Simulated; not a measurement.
# SrBi2Cu6, PBE: a self-consistent calculation at fixed positions

Program: an electronic-structure code (development build), plane waves with its own PAW datasets. The cell is a known structure type with other elements put in, at an estimated volume. It was generated, and needn't be a real material.

## Input

Lengths are in Å, energies in eV and positions fractional. Keys for the starting density, mixing and convergence are left out.

```yaml
crystal:
  lattice:
    - [3.027569, 5.243903, 0.0]
    - [-3.027569, 5.243903, 0.0]
    - [0.0, 0.0, 5.835909]
  atoms:
    - { symbol: Sr, position: [0.0, 0.0, 0.0] }
    - { symbol: Bi, position: [0.33333, 0.33334, 0.5] }
    - { symbol: Bi, position: [0.66667, 0.66666, 0.5] }
    - { symbol: Cu, position: [0.6278, 0.3722, 0.2764] }
    - { symbol: Cu, position: [0.0, 0.6278, 0.2764] }
    - { symbol: Cu, position: [0.3722, 0.0, 0.2764] }
    - { symbol: Cu, position: [0.0, 0.3722, 0.7236] }
    - { symbol: Cu, position: [0.3722, 0.6278, 0.7236] }
    - { symbol: Cu, position: [0.6278, 0.0, 0.7236] }
kpoints:
  mp_grid: { grid: [4, 4, 3], shift: [0.0, 0.0, 0.0] }
magnetization:
  spin_polarized: false
scf:
  occupations: { method: cold, width: 0.0804 }
  lower_state_search: "off"
hamiltonian:
  pseudopotentials: { kind: paw }
  xc: pbe
basis:
  ecutwfc: 420
```

## Result

- Free energy: -68075.1336 eV per cell, -7563.9037 eV per atom (its zero depends on the PAW datasets)
- Energy extrapolated to zero smearing: -68075.1320 eV per cell
- Valence electrons: 154
- k-points at the start of the run: 9
- Spin: not polarised

Electrons near each atom are the smooth valence density's integral over a sphere (radii in Å: Sr 1.40, Bi 1.40, Cu 1.40). The spheres may overlap, only waves up to 11 Å⁻¹ are summed, and the values aren't ionic charges.

| Atom | Electrons |
|---|---|
| Sr 1 | 8.18 |
| Bi 2 | 13.60 |
| Bi 3 | 13.60 |
| Cu 4 | 18.80 |
| Cu 5 | 18.80 |
| Cu 6 | 18.80 |
| Cu 7 | 18.80 |
| Cu 8 | 18.80 |
| Cu 9 | 18.80 |

Long-wave Fourier components of the smooth valence density, as its integral over the cell times exp(-iG·r), in electrons:

| h k l | d, Å | Re | Im |
|---|---|---|---|
| 0 0 1 | 5.836 | -34.3 | 0.00 |
| 0 1 0 | 5.244 | -17.9 | 0.00 |
| 1 0 0 | 5.244 | -17.9 | 0.00 |
| 1 1 0 | 5.244 | -17.9 | 0.00 |
| 0 1 1 | 3.901 | 18.0 | 0.00 |
| 0 1 -1 | 3.901 | 18.0 | 0.00 |
| 1 0 1 | 3.901 | 18.0 | 0.00 |
| 1 0 -1 | 3.901 | 18.0 | 0.00 |
| 1 1 1 | 3.901 | 18.0 | 0.00 |
| 1 1 -1 | 3.901 | 18.0 | 0.00 |
| 1 2 0 | 3.028 | -21.0 | 0.00 |
| 1 -1 0 | 3.028 | -21.0 | 0.00 |
| 2 1 0 | 3.028 | -21.0 | 0.00 |
| 0 0 2 | 2.918 | -61.6 | 0.00 |

This state isn't known to be the ground state.
